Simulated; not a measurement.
# O, PBE: a self-consistent calculation at fixed positions

Program: an electronic-structure code (development build), plane waves with its own PAW datasets. The system is an isolated atom, molecule or cluster in a periodic box.

## Input

Lengths are in Å, energies in eV and positions fractional. Keys for the starting density, mixing and convergence are left out.

```yaml
crystal:
  lattice:
    - [10.216717, 0.0, 0.0]
    - [0.0, 8.316487, 0.0]
    - [0.0, 0.0, 11.312089]
  atoms:
    - { symbol: O, position: [0.952251, 0.395251, 0.642787] }
kpoints:
  mp_grid: { grid: [1, 1, 1], shift: [0.0, 0.0, 0.0] }
magnetization:
  spin_polarized: false
scf:
  occupations: { method: fermi_dirac }
  lower_state_search: "off"
hamiltonian:
  pseudopotentials: { kind: paw }
  xc: pbe
basis:
  ecutwfc: 420
```

## Result

- Free energy: -560.3391 eV per cell, -560.3391 eV per atom (its zero depends on the PAW datasets)
- Energy extrapolated to zero smearing: -560.1482 eV per cell
- Valence electrons: 6
- k-points at the start of the run: 1
- Spin: not polarised

Electrons near each atom are the smooth valence density's integral over a sphere (radii in Å: O 0.95). The spheres may overlap, only waves up to 11 Å⁻¹ are summed, and the values aren't ionic charges.

| Atom | Electrons |
|---|---|
| O 1 | 5.00 |

Long-wave Fourier components of the smooth valence density, as its integral over the cell times exp(-iG·r), in electrons:

| h k l | d, Å | Re | Im |
|---|---|---|---|
| 0 0 1 | 11.312 | -3.64 | 4.56 |
| 1 0 0 | 10.217 | 5.54 | 1.71 |
| 0 1 0 | 8.316 | -4.51 | -3.49 |
| 1 0 1 | 7.582 | -4.66 | 3.17 |
| 1 0 -1 | 7.582 | -2.06 | -5.25 |
| 0 1 1 | 6.700 | 5.39 | -1.31 |
| 0 1 -1 | 6.700 | 0.09 | 5.55 |
| 1 1 0 | 6.450 | -3.17 | -4.51 |
| 1 -1 0 | 6.450 | -5.16 | 1.93 |
| 0 0 2 | 5.656 | -1.19 | -5.25 |
| 1 1 1 | 5.603 | 5.36 | 0.33 |
| 1 1 -1 | 5.603 | -1.51 | 5.15 |
| 1 -1 1 | 5.603 | 1.67 | -5.10 |
| 1 -1 -1 | 5.603 | 4.61 | 2.75 |

This state isn't known to be the ground state.
